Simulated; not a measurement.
# W, PBEsol with spin-orbit coupling: a self-consistent calculation at fixed positions

Program: an electronic-structure code (development build), plane waves with its own PAW datasets. The cell matches entry 9006507 of the Crystallography Open Database, at 1.047 times its volume per atom.

## Input

Lengths are in Å, energies in eV and positions fractional. Keys for the starting density, mixing and convergence are left out.

```yaml
crystal:
  lattice:
    - [-1.63582965, 1.63582965, 1.63582965]
    - [1.63582965, -1.63582965, 1.63582965]
    - [1.63582965, 1.63582965, -1.63582965]
  atoms:
    - { symbol: W, position: [0.0, 0.0, 0.0], spin: 1, spin_axis: [0.57735, 0.57735, -0.57735] }
kpoints:
  mp_grid: { grid: [8, 8, 8], shift: [0.0, 0.0, 0.0] }
magnetization:
  noncollinear: true
  spin_orbit: true
scf:
  occupations: { method: cold, width: 0.0122 }
hamiltonian:
  pseudopotentials: { kind: paw_fr }
  xc: pbesol
basis:
  ecutwfc: 420
```

## Result

- Free energy: -10280.5832 eV per cell, -10280.5832 eV per atom (its zero depends on the PAW datasets)
- Energy extrapolated to zero smearing: -10280.5832 eV per cell
- Valence electrons: 14
- k-points at the start of the run: 65
- Spin: spinor wavefunctions, with every site's spin moment under 0.01 μB

Electrons near each atom are the smooth valence density's integral over a sphere (radii in Å: W 1.40). The spheres may overlap, only waves up to 11 Å⁻¹ are summed, and the values aren't ionic charges.

| Atom | Electrons |
|---|---|
| W 1 | 12.41 |

Long-wave Fourier components of the smooth valence density, as its integral over the cell times exp(-iG·r), in electrons:

| h k l | d, Å | Re | Im |
|---|---|---|---|
| 1 0 -1 | 2.313 | 5.04 | 0.00 |
| 1 -1 0 | 2.313 | 5.04 | 0.00 |
| 0 0 1 | 2.313 | 5.04 | 0.00 |
| 0 1 0 | 2.313 | 5.04 | 0.00 |
| 0 1 -1 | 2.313 | 5.04 | 0.00 |
| 1 0 0 | 2.313 | 5.04 | 0.00 |
| 1 -1 -1 | 1.636 | 2.35 | 0.00 |
| 1 1 -1 | 1.636 | 2.35 | 0.00 |
| 1 -1 1 | 1.636 | 2.35 | 0.00 |
| 0 1 1 | 1.336 | 1.19 | 0.00 |
| 0 1 -2 | 1.336 | 1.19 | 0.00 |
| 0 2 -1 | 1.336 | 1.19 | 0.00 |
| 1 0 -2 | 1.336 | 1.19 | 0.00 |
| 1 1 0 | 1.336 | 1.19 | 0.00 |

This state isn't known to be the ground state.
